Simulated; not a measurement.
# Ba2Sb2F8, a composed functional: a self-consistent calculation at fixed positions

Program: an electronic-structure code (development build), plane waves with its own PAW datasets. The cell is a known structure type with other elements put in, at an estimated volume. It was generated, and needn't be a real material.

## Input

Lengths are in Å, energies in eV and positions fractional. Keys for the starting density, mixing and convergence are left out.

```yaml
crystal:
  lattice:
    - [4.321438, 0.0, 0.0]
    - [2.160719, -7.598386, 0.0]
    - [0.0, 0.0, -6.093845]
  atoms:
    - { symbol: Ba, position: [0.85166, 0.29668, 0.4658] }
    - { symbol: Ba, position: [0.14834, 0.70332, 0.9658] }
    - { symbol: Sb, position: [0.41447, 0.17106, 0.0] }
    - { symbol: Sb, position: [0.58553, 0.82894, 0.5] }
    - { symbol: F, position: [0.3045, 0.391, 0.1955] }
    - { symbol: F, position: [0.6955, 0.609, 0.6955] }
    - { symbol: F, position: [0.3347, 0.3306, 0.735] }
    - { symbol: F, position: [0.6653, 0.6694, 0.235] }
    - { symbol: F, position: [0.4755, 0.049, 0.3108] }
    - { symbol: F, position: [0.5245, 0.951, 0.8108] }
    - { symbol: F, position: [0.9211, 0.1578, 0.0092] }
    - { symbol: F, position: [0.0789, 0.8422, 0.5092] }
kpoints:
  mp_grid: { grid: [4, 3, 3], shift: [0.0, 0.5, 0.0] }
magnetization:
  spin_polarized: false
scf:
  occupations: { method: methfessel_paxton, width: 0.2273 }
  lower_state_search: "off"
hamiltonian:
  pseudopotentials: { kind: paw }
  xc: { exchange: pbe, correlation: pbe }
basis:
  ecutwfc: 420
```

## Result

- Free energy: -31338.8510 eV per cell, -2611.5709 eV per atom (its zero depends on the PAW datasets)
- Energy extrapolated to zero smearing: -31338.8448 eV per cell
- Valence electrons: 106
- k-points at the start of the run: 14
- Spin: not polarised

Electrons near each atom are the smooth valence density's integral over a sphere (radii in Å: Ba 1.40, Sb 1.40, F 0.96). The spheres may overlap, only waves up to 11 Å⁻¹ are summed, and the values aren't ionic charges.

| Atom | Electrons |
|---|---|
| Ba 1 | 7.35 |
| Ba 2 | 7.35 |
| Sb 3 | 13.50 |
| Sb 4 | 13.50 |
| F 5 | 6.75 |
| F 6 | 6.75 |
| F 7 | 6.75 |
| F 8 | 6.75 |
| F 9 | 6.80 |
| F 10 | 6.80 |
| F 11 | 6.73 |
| F 12 | 6.73 |

Long-wave Fourier components of the smooth valence density, as its integral over the cell times exp(-iG·r), in electrons:

| h k l | d, Å | Re | Im |
|---|---|---|---|
| 0 1 0 | 7.598 | 11.3 | 0.00 |
| 0 1 1 | 4.754 | -3.20 | -19.9 |
| 0 1 -1 | 4.754 | 3.20 | -19.9 |
| 1 0 0 | 4.157 | -24.0 | 0.00 |
| 1 1 0 | 4.157 | -24.0 | 0.00 |
| 0 2 0 | 3.799 | -18.4 | 0.00 |
| 1 0 1 | 3.434 | -0.23 | -13.2 |
| 1 0 -1 | 3.434 | 0.23 | -13.2 |
| 1 1 1 | 3.434 | 0.23 | 13.2 |
| 1 1 -1 | 3.434 | -0.23 | 13.2 |
| 1 2 0 | 3.288 | 5.26 | 0.00 |
| 1 -1 0 | 3.288 | 5.26 | 0.00 |
| 0 2 1 | 3.224 | -4.90 | -25.0 |
| 0 2 -1 | 3.224 | 4.90 | -25.0 |

This state isn't known to be the ground state.
